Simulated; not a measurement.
# YPd2Si2, PBE0: a self-consistent calculation at fixed positions

Program: an electronic-structure code (development build), plane waves with its own PAW datasets. The cell is a known structure type with other elements put in, then strained and with its atoms displaced. It was generated, and needn't be a real material.

## Input

Lengths are in Å, energies in eV and positions fractional. Keys for the starting density, mixing and convergence are left out.

```yaml
crystal:
  lattice:
    - [-0.09109, 4.097605, -0.026813]
    - [4.286668, -0.09109, 0.03628]
    - [2.054046, 2.035586, -5.048551]
  atoms:
    - { symbol: "Y", position: [0.008359, 0.006854, 0.00351] }
    - { symbol: Pd, position: [0.754417, 0.256809, 0.499017] }
    - { symbol: Pd, position: [0.245957, 0.763575, 0.490327] }
    - { symbol: Si, position: [0.381442, 0.375052, 0.247983] }
    - { symbol: Si, position: [0.61175, 0.622364, 0.759105] }
kpoints:
  mp_grid: { grid: [3, 3, 2], shift: [0, 0, 0] }
magnetization:
  spin_polarized: false
scf:
  occupations: { method: methfessel_paxton, width: 0.0164 }
hamiltonian:
  pseudopotentials: { kind: paw }
  xc: pbe0
basis:
  ecutwfc: 420
```

## Result

The hybrid ran on the mesh above. Its free energy and density were then corrected to a 5×5×4 mesh, by adding the change that a PBE run showed between the two meshes.

- Free energy: -19078.2252 eV per cell, -3815.6450 eV per atom (its zero depends on the PAW datasets)
- Valence electrons: 55
- k-points at the start of the run: 10
- Spin: not polarised

Electrons near each atom are the smooth valence density's integral over a sphere (radii in Å: Y 1.40, Pd 1.40, Si 1.40). The spheres may overlap, only waves up to 11 Å⁻¹ are summed, and the values aren't ionic charges.

| Atom | Electrons |
|---|---|
| Y 1 | 8.72 |
| Pd 2 | 17.58 |
| Pd 3 | 17.58 |
| Si 4 | 3.62 |
| Si 5 | 3.52 |

Long-wave Fourier components of the smooth valence density, as its integral over the cell times exp(-iG·r), in electrons:

| h k l | d, Å | Re | Im |
|---|---|---|---|
| 0 0 1 | 5.052 | -22.3 | -1.21 |
| 0 1 0 | 3.967 | 4.63 | -0.36 |
| 0 1 1 | 3.920 | 4.13 | -0.41 |
| 1 0 1 | 3.811 | 2.59 | -0.55 |
| 1 0 0 | 3.779 | 4.56 | -0.41 |
| 1 -1 0 | 3.026 | -16.1 | -1.51 |
| 1 1 1 | 2.898 | -16.0 | 0.16 |
| 0 1 -1 | 2.669 | 4.37 | 0.04 |
| 0 1 2 | 2.626 | 4.49 | -0.41 |
| 1 -1 1 | 2.620 | 24.9 | 1.85 |
| 1 0 2 | 2.617 | 6.87 | -0.33 |
| 1 0 -1 | 2.586 | 5.00 | -0.10 |
| 1 -1 -1 | 2.572 | 24.6 | 0.66 |
| 0 0 2 | 2.526 | 22.9 | 1.21 |

This state isn't known to be the ground state.
